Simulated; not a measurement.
# Eu2Cs4F12Ga2, a composed functional: a self-consistent calculation at fixed positions

Program: an electronic-structure code (development build), plane waves with its own PAW datasets. The cell is disordered. It was generated, and needn't be a real material.

## Input

Lengths are in Å, energies in eV and positions fractional. Keys for the starting density, mixing and convergence are left out.

```yaml
crystal:
  lattice:
    - [7.15905, -0.669496, -0.965476]
    - [0.456703, 7.01241, 0.071587]
    - [0.467943, 2.151354, 7.859532]
  atoms:
    - { symbol: Eu, position: [0.16541, 0.076043, 0.063328], spin: 7.0 }
    - { symbol: Eu, position: [0.104351, 0.533014, 0.114352], spin: 7.0 }
    - { symbol: Cs, position: [0.650018, 0.806785, 0.560565], spin: 0.0 }
    - { symbol: Cs, position: [0.866641, 0.281248, 0.66906], spin: 0.0 }
    - { symbol: Cs, position: [0.700444, 0.227376, 0.141878], spin: 0.0 }
    - { symbol: Cs, position: [0.546403, 0.759164, 0.032868], spin: 0.0 }
    - { symbol: F, position: [0.297887, 0.418082, 0.915518], spin: 0.0 }
    - { symbol: F, position: [0.419404, 0.007843, 0.716043], spin: 0.0 }
    - { symbol: F, position: [0.323847, 0.438201, 0.44913], spin: 0.0 }
    - { symbol: F, position: [0.832672, 0.531879, 0.288936], spin: 0.0 }
    - { symbol: F, position: [0.22143, 0.116177, 0.724224], spin: 0.0 }
    - { symbol: F, position: [0.007168, 0.098205, 0.375826], spin: 0.0 }
    - { symbol: F, position: [0.862113, 0.878303, 0.855513], spin: 0.0 }
    - { symbol: F, position: [0.027905, 0.884874, 0.726163], spin: 0.0 }
    - { symbol: F, position: [0.44277, 0.162293, 0.506917], spin: 0.0 }
    - { symbol: F, position: [0.426013, 0.509296, 0.750997], spin: 0.0 }
    - { symbol: F, position: [0.936992, 0.645709, 0.429285], spin: 0.0 }
    - { symbol: F, position: [0.228614, 0.763443, 0.798362], spin: 0.0 }
    - { symbol: Ga, position: [0.266672, 0.738192, 0.357806], spin: 0.0 }
    - { symbol: Ga, position: [0.216543, 0.948927, 0.544024], spin: 0.0 }
kpoints:
  mp_grid: { grid: [3, 3, 3], shift: [0.0, 0.5, 0.0] }
magnetization:
  spin_polarized: true
scf:
  occupations: { method: gaussian, width: 0.0444 }
hamiltonian:
  pseudopotentials: { kind: paw }
  xc:
    exchange: { pbe: { weight: 1.0, kappa: 0.963, mu: 0.1911 } }
    correlation: lda
basis:
  ecutwfc: 420
```

## Result

- Free energy: -57843.2039 eV per cell, -2892.1602 eV per atom (its zero depends on the PAW datasets)
- Energy extrapolated to zero smearing: -57843.1987 eV per cell
- Valence electrons: 180
- k-points at the start of the run: 14
- Spin: collinear
- Total spin moment of the cell: about 11.9 μB

Electrons near each atom are the smooth valence density's integral over a sphere (radii in Å: Eu 1.40, Cs 1.40, F 0.96, Ga 1.40). The spheres may overlap, only waves up to 11 Å⁻¹ are summed, and the values aren't ionic charges. The spin moments are the program's own, from other spheres that don't overlap.

| Atom | Electrons | Spin moment, μB |
|---|---|---|
| Eu 1 | 14.82 | 6.79 |
| Eu 2 | 14.79 | 6.70 |
| Cs 3 | 6.76 | -0.01 |
| Cs 4 | 6.72 | 0.00 |
| Cs 5 | 6.72 | 0.01 |
| Cs 6 | 6.75 | 0.00 |
| F 7 | 6.67 | -0.16 |
| F 8 | 6.74 | -0.35 |
| F 9 | 6.63 | -0.02 |
| F 10 | 6.72 | -0.08 |
| F 11 | 6.72 | -0.26 |
| F 12 | 6.70 | 0.00 |
| F 13 | 6.72 | -0.13 |
| F 14 | 6.73 | -0.42 |
| F 15 | 6.69 | -0.13 |
| F 16 | 6.64 | -0.26 |
| F 17 | 6.70 | -0.10 |
| F 18 | 6.71 | -0.31 |
| Ga 19 | 12.03 | 0.00 |
| Ga 20 | 12.21 | -0.01 |

Long-wave Fourier components of the smooth valence density, as its integral over the cell times exp(-iG·r), in electrons:

| h k l | d, Å | Re | Im |
|---|---|---|---|
| 0 0 1 | 7.811 | -10.1 | 6.11 |
| 1 0 0 | 7.221 | 18.2 | -48.1 |
| 0 1 0 | 6.753 | 12.9 | 14.3 |
| 0 1 1 | 5.989 | -11.2 | 17.3 |
| 1 0 -1 | 5.562 | 0.02 | 14.9 |
| 1 0 1 | 5.076 | 13.6 | -12.9 |
| 1 -1 0 | 4.940 | 0.63 | -14.3 |
| 1 1 0 | 4.925 | 7.33 | -6.35 |
| 1 -1 -1 | 4.784 | 2.91 | -1.54 |
| 0 1 -1 | 4.529 | -8.83 | -28.9 |
| 1 1 1 | 4.453 | -6.63 | 11.6 |
| 1 1 -1 | 3.928 | -2.05 | 0.19 |
| 0 0 2 | 3.905 | 3.01 | -3.16 |
| 0 1 2 | 3.874 | -12.6 | -17.5 |

This state isn't known to be the ground state.
